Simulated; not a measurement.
# Zn6Ru2, a composed functional: a self-consistent calculation at fixed positions

Program: an electronic-structure code (development build), plane waves with its own PAW datasets. The cell is a crystal's, with a point defect. It was generated, and needn't be a real material.

## Input

Lengths are in Å, energies in eV and positions fractional. Keys for the starting density, mixing and convergence are left out.

```yaml
crystal:
  lattice:
    - [-0.042961, 3.870958, 0.044237]
    - [3.959522, -0.042961, -0.004537]
    - [1.967641, 1.822736, -7.59639]
  atoms:
    - { symbol: Zn, position: [0.108123, 0.120353, 0.767524] }
    - { symbol: Ru, position: [0.910444, 0.908121, 0.232999] }
    - { symbol: Zn, position: [0.503193, 0.99936, 0.994469] }
    - { symbol: Zn, position: [0.031468, 0.485209, 0.003609] }
    - { symbol: Zn, position: [0.751307, 0.24821, 0.488261] }
    - { symbol: Zn, position: [0.266106, 0.749449, 0.496515] }
    - { symbol: Ru, position: [0.615441, 0.624421, 0.748536] }
    - { symbol: Zn, position: [0.351551, 0.375046, 0.260115] }
kpoints:
  mp_grid: { grid: [5, 5, 3], shift: [0.0, 0.0, 0.5] }
magnetization:
  spin_polarized: false
scf:
  occupations: { method: gaussian, width: 0.0118 }
  lower_state_search: "off"
hamiltonian:
  pseudopotentials: { kind: paw }
  xc: { exchange: { rpbe: 0.24, pbe: 0.76 }, correlation: pbesol }
basis:
  ecutwfc: 420
```

## Result

- Free energy: -31732.6730 eV per cell, -3966.5841 eV per atom (its zero depends on the PAW datasets)
- Energy extrapolated to zero smearing: -31732.6728 eV per cell
- Valence electrons: 104
- k-points at the start of the run: 38
- Spin: not polarised

Electrons near each atom are the smooth valence density's integral over a sphere (radii in Å: Zn 1.40, Ru 1.40). The spheres may overlap, only waves up to 11 Å⁻¹ are summed, and the values aren't ionic charges.

| Atom | Electrons |
|---|---|
| Zn 1 | 11.38 |
| Ru 2 | 15.14 |
| Zn 3 | 11.50 |
| Zn 4 | 11.53 |
| Zn 5 | 11.38 |
| Zn 6 | 11.37 |
| Ru 7 | 15.07 |
| Zn 8 | 11.47 |

Long-wave Fourier components of the smooth valence density, as the integral over the cell of the density times exp(-iG·r), in electrons:

| h k l | d, Å | Re | Im |
|---|---|---|---|
| 0 0 1 | 7.615 | 2.01 | -0.90 |
| 0 1 1 | 3.833 | -0.37 | -4.54 |
| 0 1 0 | 3.830 | 1.82 | 0.56 |
| 0 0 2 | 3.807 | -3.86 | 2.62 |
| 1 0 0 | 3.771 | 1.80 | -1.27 |
| 1 0 1 | 3.730 | 0.21 | -7.28 |
| 0 1 2 | 3.125 | 3.11 | -1.34 |
| 0 1 -1 | 3.119 | 4.33 | 2.15 |
| 1 0 -1 | 3.113 | 5.15 | 3.47 |
| 1 0 2 | 3.043 | -0.87 | -2.98 |
| 1 -1 0 | 2.798 | 2.14 | 5.75 |
| 1 1 1 | 2.737 | 1.24 | -0.47 |
| 1 -1 -1 | 2.642 | 1.48 | 0.73 |
| 1 -1 1 | 2.611 | 1.48 | 2.14 |

This state isn't known to be the ground state.
